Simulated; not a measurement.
# Ge3Ni3Fe3, r2SCAN: a self-consistent calculation at fixed positions

Program: an electronic-structure code (development build), plane waves with its own PAW datasets. The cell is a known structure type with other elements put in, at an estimated volume. It was generated, and needn't be a real material.

## Input

Lengths are in Å, energies in eV and positions fractional. Keys for the starting density, mixing and convergence are left out.

```yaml
crystal:
  lattice:
    - [3.163176, 5.478779, 0.0]
    - [-3.163176, 5.478779, 0.0]
    - [0.0, 0.0, 3.40855]
  atoms:
    - { symbol: Ge, position: [0.3333, 0.3334, 0.0] }
    - { symbol: Ge, position: [0.6667, 0.6666, 0.0] }
    - { symbol: Ge, position: [0.0, 0.0, 0.5] }
    - { symbol: Ni, position: [0.2589, 0.7411, 0.0] }
    - { symbol: Ni, position: [0.7411, 0.0, 0.0] }
    - { symbol: Ni, position: [0.0, 0.2589, 0.0] }
    - { symbol: Fe, position: [0.5914, 0.4086, 0.5] }
    - { symbol: Fe, position: [0.4086, 0.0, 0.5] }
    - { symbol: Fe, position: [0.0, 0.5914, 0.5] }
kpoints:
  mp_grid: { grid: [4, 4, 5], shift: [0.0, 0.0, 0.5] }
magnetization:
  spin_polarized: false
scf:
  occupations: { method: fermi_dirac }
  lower_state_search: "off"
hamiltonian:
  pseudopotentials: { kind: paw }
  xc: r2scan
basis:
  ecutwfc: 500
```

## Result

- Free energy: -43899.5315 eV per cell, -4877.7257 eV per atom (its zero depends on the PAW datasets)
- Energy extrapolated to zero smearing: -43899.2771 eV per cell
- Valence electrons: 144
- k-points at the start of the run: 21
- Spin: not polarised

Electrons near each atom are the smooth valence density's integral over a sphere (radii in Å: Ge 1.40, Ni 1.38, Fe 1.40). The spheres may overlap, only waves up to 11 Å⁻¹ are summed, and the values aren't ionic charges.

| Atom | Electrons |
|---|---|
| Ge 1 | 13.27 |
| Ge 2 | 13.27 |
| Ge 3 | 13.41 |
| Ni 4 | 17.84 |
| Ni 5 | 17.84 |
| Ni 6 | 17.84 |
| Fe 7 | 15.64 |
| Fe 8 | 15.63 |
| Fe 9 | 15.64 |

Long-wave Fourier components of the smooth valence density, as its integral over the cell times exp(-iG·r), in electrons:

| h k l | d, Å | Re | Im |
|---|---|---|---|
| 0 1 0 | 5.479 | 4.86 | 0.00 |
| 1 0 0 | 5.479 | 4.88 | 0.00 |
| 1 1 0 | 5.479 | 4.88 | 0.00 |
| 0 0 1 | 3.409 | 16.9 | 0.00 |
| 1 2 0 | 3.163 | -0.62 | 5.92 |
| 1 -1 0 | 3.163 | -0.62 | 5.92 |
| 2 1 0 | 3.163 | -0.62 | -5.92 |
| 0 1 1 | 2.894 | 0.55 | 0.00 |
| 0 1 -1 | 2.894 | 0.55 | 0.00 |
| 1 0 1 | 2.894 | 0.56 | 0.00 |
| 1 0 -1 | 2.894 | 0.56 | 0.00 |
| 1 1 1 | 2.894 | 0.56 | 0.00 |
| 1 1 -1 | 2.894 | 0.56 | 0.00 |
| 0 2 0 | 2.739 | 6.84 | 0.00 |

This state isn't known to be the ground state.
